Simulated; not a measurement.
# Zr2B4, PBE: a self-consistent calculation at fixed positions

Program: an electronic-structure code (development build), plane waves with its own PAW datasets. The cell is a known structure type with other elements put in, then strained and with its atoms displaced. It was generated, and needn't be a real material.

## Input

Lengths are in Å, energies in eV and positions fractional. Keys for the starting density, mixing and convergence are left out.

```yaml
crystal:
  lattice:
    - [0.031144, 3.214045, 0.009846]
    - [3.216456, 0.031144, 0.034857]
    - [1.563462, 1.60555, -5.441594]
  atoms:
    - { symbol: Zr, position: [0.074979, 0.017174, 0.994344] }
    - { symbol: Zr, position: [0.759818, 0.229925, 0.506223] }
    - { symbol: B, position: [0.408675, 0.397617, 0.214604] }
    - { symbol: B, position: [0.240273, 0.598531, 0.660646] }
    - { symbol: B, position: [0.362593, 0.930575, 0.281561] }
    - { symbol: B, position: [0.683077, 0.542469, 0.836995] }
kpoints:
  mp_grid: { grid: [6, 6, 4], shift: [0.5, 0.0, 0.5] }
magnetization:
  spin_polarized: false
scf:
  occupations: { method: fermi_dirac }
  lower_state_search: "off"
hamiltonian:
  pseudopotentials: { kind: paw }
  xc: pbe
basis:
  ecutwfc: 420
```

## Result

- Free energy: -8993.0352 eV per cell, -1498.8392 eV per atom (its zero depends on the PAW datasets)
- Energy extrapolated to zero smearing: -8993.0274 eV per cell
- Valence electrons: 36
- k-points at the start of the run: 72
- Spin: not polarised

Electrons near each atom are the smooth valence density's integral over a sphere (radii in Å: Zr 1.40, B 1.15). The spheres may overlap, only waves up to 11 Å⁻¹ are summed, and the values aren't ionic charges.

| Atom | Electrons |
|---|---|
| Zr 1 | 10.79 |
| Zr 2 | 10.78 |
| B 3 | 3.62 |
| B 4 | 3.27 |
| B 5 | 3.66 |
| B 6 | 3.23 |

Long-wave Fourier components of the smooth valence density, as its integral over the cell times exp(-iG·r), in electrons:

| h k l | d, Å | Re | Im |
|---|---|---|---|
| 0 0 1 | 5.463 | 0.03 | 0.10 |
| 0 1 0 | 3.103 | 4.57 | -6.02 |
| 1 0 0 | 3.088 | 3.18 | 1.28 |
| 1 0 1 | 3.078 | 2.74 | -5.53 |
| 0 1 1 | 3.067 | 3.69 | 2.71 |
| 0 0 2 | 2.731 | 7.16 | -0.12 |
| 0 1 -1 | 2.437 | 4.20 | 5.09 |
| 1 0 -1 | 2.417 | 4.75 | -6.76 |
| 1 0 2 | 2.403 | 4.49 | 3.56 |
| 0 1 2 | 2.385 | 5.06 | -4.08 |
| 1 1 1 | 2.295 | -0.56 | -2.23 |
| 1 -1 0 | 2.251 | -0.08 | -1.12 |
| 1 1 0 | 2.131 | 6.95 | -1.79 |
| 1 1 2 | 2.101 | 7.87 | -2.05 |

This state isn't known to be the ground state.
